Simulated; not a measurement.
# MnO3Ca, PBE +U: a self-consistent calculation at fixed positions

Program: an electronic-structure code (development build), plane waves with its own PAW datasets. The cell is a known structure type with other elements put in, at an estimated volume. It was generated, and needn't be a real material.

## Input

Lengths are in Å, energies in eV and positions fractional. Keys for the starting density, mixing and convergence are left out.

```yaml
crystal:
  lattice:
    - [3.89334304, 0.0, 0.0]
    - [0.0, 3.89334304, 0.0]
    - [0.0, 0.0, 3.89334304]
  atoms:
    - { symbol: Mn, position: [0.0, 0.0, 0.0], spin: 3.0 }
    - { symbol: O, position: [0.5, 0.0, 0.0] }
    - { symbol: O, position: [0.0, 0.5, 0.0] }
    - { symbol: O, position: [0.0, 0.0, 0.5] }
    - { symbol: Ca, position: [0.5, 0.5, 0.5] }
kpoints:
  mp_grid: { grid: [5, 5, 5], shift: [0.0, 0.0, 0.0] }
magnetization:
  spin_polarized: true
scf:
  occupations: { method: fermi_dirac }
hamiltonian:
  pseudopotentials: { kind: paw }
  xc: pbe
  hubbard:
    projectors: all-electron-ortho-atomic
    sites: [{ species: Mn, l: d, u_eff: 3.02 }]
basis:
  ecutwfc: 420
```

## Result

- Free energy: -7419.3711 eV per cell, -1483.8742 eV per atom (its zero depends on the PAW datasets)
- Energy extrapolated to zero smearing: -7419.3357 eV per cell
- Valence electrons: 43
- k-points at the start of the run: 10
- Spin: collinear
- Total spin moment of the cell: about 3.4 μB

Electrons near each atom are the smooth valence density's integral over a sphere (radii in Å: Mn 1.40, O 0.95, Ca 1.40). The spheres may overlap, only waves up to 11 Å⁻¹ are summed, and the values aren't ionic charges. The spin moments are the program's own, from other spheres that don't overlap.

| Atom | Electrons | Spin moment, μB |
|---|---|---|
| Mn 1 | 15.31 | 2.86 |
| O 2 | 5.65 | 0.02 |
| O 3 | 5.65 | 0.02 |
| O 4 | 5.65 | 0.02 |
| Ca 5 | 8.32 | 0.01 |

Eigenvalues of the Hubbard occupation matrices (spin up; spin down):

- Mn 1 3d: 0.56 0.56 1.00 1.00 1.00; 0.13 0.13 0.13 0.27 0.27

Long-wave Fourier components of the smooth valence density, as its integral over the cell times exp(-iG·r), in electrons:

| h k l | d, Å | Re | Im |
|---|---|---|---|
| 0 0 1 | 3.893 | 9.95 | 0.00 |
| 0 1 0 | 3.893 | 9.95 | 0.00 |
| 1 0 0 | 3.893 | 9.95 | 0.00 |
| 0 1 1 | 2.753 | 10.6 | 0.00 |
| 0 1 -1 | 2.753 | 10.6 | 0.00 |
| 1 0 1 | 2.753 | 10.6 | 0.00 |
| 1 0 -1 | 2.753 | 10.6 | 0.00 |
| 1 1 0 | 2.753 | 10.6 | 0.00 |
| 1 -1 0 | 2.753 | 10.6 | 0.00 |
| 1 1 1 | 2.248 | -6.37 | 0.00 |
| 1 1 -1 | 2.248 | -6.37 | 0.00 |
| 1 -1 1 | 2.248 | -6.37 | 0.00 |
| 1 -1 -1 | 2.248 | -6.37 | 0.00 |
| 0 0 2 | 1.947 | 19.3 | 0.00 |

This state isn't known to be the ground state.
